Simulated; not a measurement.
# Se4I4As4, r2SCAN +U: a self-consistent calculation at fixed positions

Program: an electronic-structure code (development build), plane waves with its own PAW datasets. The cell matches entry 1530126 of the Crystallography Open Database, at 1.009 times its volume per atom.

## Input

Lengths are in Å, energies in eV and positions fractional. Keys for the starting density, mixing and convergence are left out.

```yaml
crystal:
  lattice:
    - [8.865614, 0.0, 0.0]
    - [0.0, 4.201613, 0.0]
    - [-0.661726, 0.0, 9.782075]
  atoms:
    - { symbol: Se, position: [0.097, 0.0389, 0.1814] }
    - { symbol: Se, position: [0.403, 0.5389, 0.3186] }
    - { symbol: Se, position: [0.903, 0.9611, 0.8186] }
    - { symbol: Se, position: [0.597, 0.4611, 0.6814] }
    - { symbol: I, position: [0.2758, 0.4894, 0.9181] }
    - { symbol: I, position: [0.2242, 0.9894, 0.5819] }
    - { symbol: I, position: [0.7242, 0.5106, 0.0819] }
    - { symbol: I, position: [0.7758, 0.0106, 0.4181] }
    - { symbol: As, position: [0.3579, 0.1378, 0.1392] }
    - { symbol: As, position: [0.1421, 0.6378, 0.3608] }
    - { symbol: As, position: [0.6421, 0.8622, 0.8608] }
    - { symbol: As, position: [0.8579, 0.3622, 0.6392] }
kpoints:
  mp_grid: { grid: [2, 4, 2], shift: [0.0, 0.0, 0.5] }
magnetization:
  spin_polarized: false
scf:
  occupations: { method: fermi_dirac }
  lower_state_search: "off"
hamiltonian:
  pseudopotentials: { kind: paw }
  xc: r2scan
  hubbard:
    projectors: all-electron-ortho-atomic
    sites: [{ species: I, l: p, u_eff: 6.8 }]
basis:
  ecutwfc: 500
```

## Result

- Free energy: -71477.3469 eV per cell, -5956.4456 eV per atom (its zero depends on the PAW datasets)
- Energy extrapolated to zero smearing: -71477.3469 eV per cell
- Valence electrons: 192
- k-points at the start of the run: 6
- Spin: not polarised

Electrons near each atom are the smooth valence density's integral over a sphere (radii in Å: Se 1.40, I 1.40, As 1.40). The spheres may overlap, only waves up to 11 Å⁻¹ are summed, and the values aren't ionic charges.

| Atom | Electrons |
|---|---|
| Se 1 | 14.99 |
| Se 2 | 14.99 |
| Se 3 | 14.99 |
| Se 4 | 14.99 |
| I 5 | 15.17 |
| I 6 | 15.17 |
| I 7 | 15.17 |
| I 8 | 15.17 |
| As 9 | 13.82 |
| As 10 | 13.82 |
| As 11 | 13.82 |
| As 12 | 13.82 |

Eigenvalues of the Hubbard occupation matrices (for one spin):

- I 5 5p: 0.74 0.97 0.97
- I 6 5p: 0.74 0.97 0.97
- I 7 5p: 0.74 0.97 0.97
- I 8 5p: 0.74 0.97 0.97

Long-wave Fourier components of the smooth valence density, as the integral over the cell of the density times exp(-iG·r), in electrons:

| h k l | d, Å | Re | Im |
|---|---|---|---|
| 1 0 -1 | 6.793 | 22.9 | 0.00 |
| 1 0 1 | 6.351 | -42.8 | 0.00 |
| 0 0 2 | 4.891 | -15.7 | 0.00 |
| 2 0 0 | 4.423 | -42.0 | 0.00 |
| 0 1 1 | 3.861 | -3.39 | 0.00 |
| 0 1 -1 | 3.861 | -3.39 | 0.00 |
| 1 1 0 | 3.795 | 28.5 | 0.00 |
| 1 -1 0 | 3.795 | 28.5 | 0.00 |
| 1 1 -1 | 3.573 | -29.0 | 0.00 |
| 1 -1 -1 | 3.573 | 29.0 | 0.00 |
| 1 1 1 | 3.504 | -14.7 | 0.00 |
| 1 -1 1 | 3.504 | 14.7 | 0.00 |
| 2 0 -2 | 3.397 | -26.1 | 0.00 |
| 0 1 2 | 3.187 | -36.2 | 0.00 |

This state isn't known to be the ground state.
